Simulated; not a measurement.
# Sb4Ti2, PBEsol: a self-consistent calculation at fixed positions

Program: an electronic-structure code (development build), plane waves with its own PAW datasets. The cell is strained, with displaced atoms. It was generated, and needn't be a real material.

## Input

Lengths are in Å, energies in eV and positions fractional. Keys for the starting density, mixing and convergence are left out.

```yaml
crystal:
  lattice:
    - [-3.185768, 3.333591, 2.864769]
    - [3.238754, -3.344012, 2.93741]
    - [3.263704, 3.421948, -2.876708]
  atoms:
    - { symbol: Sb, position: [0.60632, 0.159094, 0.73485] }
    - { symbol: Sb, position: [0.184409, 0.334785, 0.465529] }
    - { symbol: Sb, position: [0.362894, 0.792568, 0.19268] }
    - { symbol: Sb, position: [0.802167, 0.706864, 0.569888] }
    - { symbol: Ti, position: [0.16265, 0.202867, 0.921485] }
    - { symbol: Ti, position: [0.741259, 0.787621, 0.988357] }
kpoints:
  mp_grid: { grid: [4, 4, 4], shift: [0.5, 0.5, 0.5] }
magnetization:
  spin_polarized: false
scf:
  occupations: { method: fermi_dirac }
  lower_state_search: "off"
hamiltonian:
  pseudopotentials: { kind: paw }
  xc: pbesol
basis:
  ecutwfc: 420
```

## Result

- Free energy: -30578.7602 eV per cell, -5096.4600 eV per atom (its zero depends on the PAW datasets)
- Energy extrapolated to zero smearing: -30578.7091 eV per cell
- Valence electrons: 84
- k-points at the start of the run: 32
- Spin: not polarised

Electrons near each atom are the smooth valence density's integral over a sphere (radii in Å: Sb 1.40, Ti 1.40). The spheres may overlap, only waves up to 11 Å⁻¹ are summed, and the values aren't ionic charges.

| Atom | Electrons |
|---|---|
| Sb 1 | 13.28 |
| Sb 2 | 13.24 |
| Sb 3 | 13.33 |
| Sb 4 | 13.54 |
| Ti 5 | 11.31 |
| Ti 6 | 11.27 |

Long-wave Fourier components of the smooth valence density, as its integral over the cell times exp(-iG·r), in electrons:

| h k l | d, Å | Re | Im |
|---|---|---|---|
| 0 0 1 | 4.740 | -1.05 | 8.48 |
| 1 -1 0 | 4.629 | 13.2 | 9.21 |
| 0 1 -1 | 4.409 | -3.09 | 0.88 |
| 1 0 0 | 4.392 | -3.69 | 0.15 |
| 0 1 0 | 4.369 | 5.27 | 2.74 |
| 1 0 -1 | 4.289 | 12.9 | -1.92 |
| 1 -1 1 | 3.377 | 9.38 | 8.79 |
| 1 -1 -1 | 3.250 | -10.3 | -2.38 |
| 1 1 -1 | 2.901 | 19.5 | 0.05 |
| 1 0 1 | 2.689 | -17.3 | 0.05 |
| 0 1 -2 | 2.677 | -25.3 | 2.78 |
| 1 -2 1 | 2.655 | 32.3 | 3.83 |
| 0 1 1 | 2.650 | 21.0 | 7.31 |
| 2 -1 0 | 2.630 | 31.2 | 5.28 |

This state isn't known to be the ground state.
